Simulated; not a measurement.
# Cs2O4H6, PBE: a self-consistent calculation at fixed positions

Program: an electronic-structure code (development build), plane waves with its own PAW datasets. The cell is strained, with displaced atoms. It was generated, and needn't be a real material.

## Input

Lengths are in Å, energies in eV and positions fractional. Keys for the starting density, mixing and convergence are left out.

```yaml
crystal:
  lattice:
    - [-0.003506, 4.433582, -0.000939]
    - [4.428146, -0.003506, 0.001992]
    - [2.208803, 2.216696, -7.818173]
  atoms:
    - { symbol: Cs, position: [0.853263, 0.12604, 0.752341] }
    - { symbol: Cs, position: [0.136065, 0.881784, 0.249747] }
    - { symbol: O, position: [0.686697, 0.415805, 0.10121] }
    - { symbol: O, position: [0.456316, 0.697678, 0.581974] }
    - { symbol: O, position: [0.295265, 0.556599, 0.90811] }
    - { symbol: O, position: [0.546564, 0.310184, 0.405319] }
    - { symbol: H, position: [0.619674, 0.37958, 0.250462] }
    - { symbol: H, position: [0.39054, 0.614397, 0.747687] }
    - { symbol: H, position: [0.510791, 0.498362, 0.992981] }
    - { symbol: H, position: [0.464313, 0.981117, 0.504395] }
    - { symbol: H, position: [0.014595, 0.496831, 0.005363] }
    - { symbol: H, position: [0.52348, 0.512542, 0.501938] }
kpoints:
  mp_grid: { grid: [4, 4, 3], shift: [0.0, 0.5, 0.5] }
magnetization:
  spin_polarized: false
scf:
  occupations: { method: fermi_dirac }
  lower_state_search: "off"
hamiltonian:
  pseudopotentials: { kind: paw }
  xc: pbe
basis:
  ecutwfc: 420
```

## Result

- Free energy: -13709.0653 eV per cell, -1142.4221 eV per atom (its zero depends on the PAW datasets)
- Energy extrapolated to zero smearing: -13709.0653 eV per cell
- Valence electrons: 48
- k-points at the start of the run: 24
- Spin: not polarised

Electrons near each atom are the smooth valence density's integral over a sphere (radii in Å: Cs 1.40, O 0.95, H 0.66). The spheres may overlap, only waves up to 11 Å⁻¹ are summed, and the values aren't ionic charges.

| Atom | Electrons |
|---|---|
| Cs 1 | 6.69 |
| Cs 2 | 6.70 |
| O 3 | 5.73 |
| O 4 | 5.78 |
| O 5 | 5.73 |
| O 6 | 5.72 |
| H 7 | 0.86 |
| H 8 | 0.70 |
| H 9 | 0.64 |
| H 10 | 0.63 |
| H 11 | 0.61 |
| H 12 | 0.75 |

Long-wave Fourier components of the smooth valence density, as its integral over the cell times exp(-iG·r), in electrons:

| h k l | d, Å | Re | Im |
|---|---|---|---|
| 0 0 1 | 7.819 | -0.24 | -0.73 |
| 1 0 1 | 4.266 | 7.60 | 0.16 |
| 1 0 0 | 4.265 | -9.86 | 0.10 |
| 0 1 0 | 4.262 | -8.45 | -0.91 |
| 0 1 1 | 4.260 | -7.89 | -0.97 |
| 0 0 2 | 3.909 | 0.49 | 0.26 |
| 1 0 2 | 3.378 | -4.15 | -0.67 |
| 1 0 -1 | 3.377 | 4.73 | -0.65 |
| 0 1 -1 | 3.376 | -2.53 | -1.06 |
| 0 1 2 | 3.373 | -5.76 | 0.40 |
| 1 -1 0 | 3.136 | -0.74 | -0.08 |
| 1 1 1 | 3.131 | 0.15 | 0.42 |
| 1 -1 1 | 2.911 | -17.6 | -0.09 |
| 1 -1 -1 | 2.909 | 15.0 | 0.26 |

This state isn't known to be the ground state.
